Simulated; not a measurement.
# Cr6N2, r2SCAN: a self-consistent calculation at fixed positions

Program: an electronic-structure code (development build), plane waves with its own PAW datasets. The cell is a known structure type with other elements put in, at an estimated volume. It was generated, and needn't be a real material.

## Input

Lengths are in Å, energies in eV and positions fractional. Keys for the starting density, mixing and convergence are left out.

```yaml
crystal:
  lattice:
    - [3.714003, 0.0, 0.0]
    - [0.0, 3.714003, 0.0]
    - [0.0, 0.0, 7.428006]
  atoms:
    - { symbol: Cr, position: [0.5, 0.0, 0.0], spin: 3.0 }
    - { symbol: Cr, position: [0.5, 0.0, 0.5], spin: -3.0 }
    - { symbol: Cr, position: [0.0, 0.5, 0.0], spin: 3.0 }
    - { symbol: Cr, position: [0.0, 0.5, 0.5], spin: -3.0 }
    - { symbol: Cr, position: [0.0, 0.0, 0.25], spin: 3.0 }
    - { symbol: Cr, position: [0.0, 0.0, 0.75], spin: -3.0 }
    - { symbol: "N", position: [0.0, 0.0, 0.0] }
    - { symbol: "N", position: [0.0, 0.0, 0.5] }
kpoints:
  mp_grid: { grid: [5, 5, 3], shift: [0.0, 0.0, 0.5] }
magnetization:
  spin_polarized: true
scf:
  occupations: { method: fermi_dirac }
hamiltonian:
  pseudopotentials: { kind: paw }
  xc: r2scan
basis:
  ecutwfc: 500
```

## Result

- Free energy: -21062.8276 eV per cell, -2632.8534 eV per atom (its zero depends on the PAW datasets)
- Energy extrapolated to zero smearing: -21062.7627 eV per cell
- Valence electrons: 94
- k-points at the start of the run: 38 (the crystal's symmetry wasn't imposed)
- Spin: collinear
- Total spin moment of the cell: about -5.8 μB

Electrons near each atom are the smooth valence density's integral over a sphere (radii in Å: Cr 1.40, N 1.02). The spheres may overlap, only waves up to 11 Å⁻¹ are summed, and the values aren't ionic charges. The spin moments are the program's own, from other spheres that don't overlap.

| Atom | Electrons | Spin moment, μB |
|---|---|---|
| Cr 1 | 14.19 | -2.18 |
| Cr 2 | 14.19 | -2.18 |
| Cr 3 | 14.19 | 2.18 |
| Cr 4 | 14.19 | 2.18 |
| Cr 5 | 14.19 | -2.18 |
| Cr 6 | 14.19 | -2.18 |
| N 7 | 5.61 | 0.06 |
| N 8 | 5.61 | 0.06 |

Long-wave Fourier components of the smooth valence density, as its integral over the cell times exp(-iG·r), in electrons:

| h k l | d, Å | Re | Im |
|---|---|---|---|
| 0 0 2 | 3.714 | 28.8 | 0.00 |
| 0 1 0 | 3.714 | 28.8 | 0.00 |
| 1 0 0 | 3.714 | 28.8 | 0.00 |
| 0 1 2 | 2.626 | -10.9 | 0.00 |
| 0 1 -2 | 2.626 | -10.9 | 0.00 |
| 1 0 2 | 2.626 | -10.9 | 0.00 |
| 1 0 -2 | 2.626 | -10.9 | 0.00 |
| 1 1 0 | 2.626 | -10.9 | 0.00 |
| 1 -1 0 | 2.626 | -10.9 | 0.00 |
| 1 1 2 | 2.144 | -38.1 | 0.00 |
| 1 1 -2 | 2.144 | -38.1 | 0.00 |
| 1 -1 2 | 2.144 | -38.1 | 0.00 |
| 1 -1 -2 | 2.144 | -38.1 | 0.00 |
| 0 0 4 | 1.857 | 40.6 | 0.00 |

This state isn't known to be the ground state.
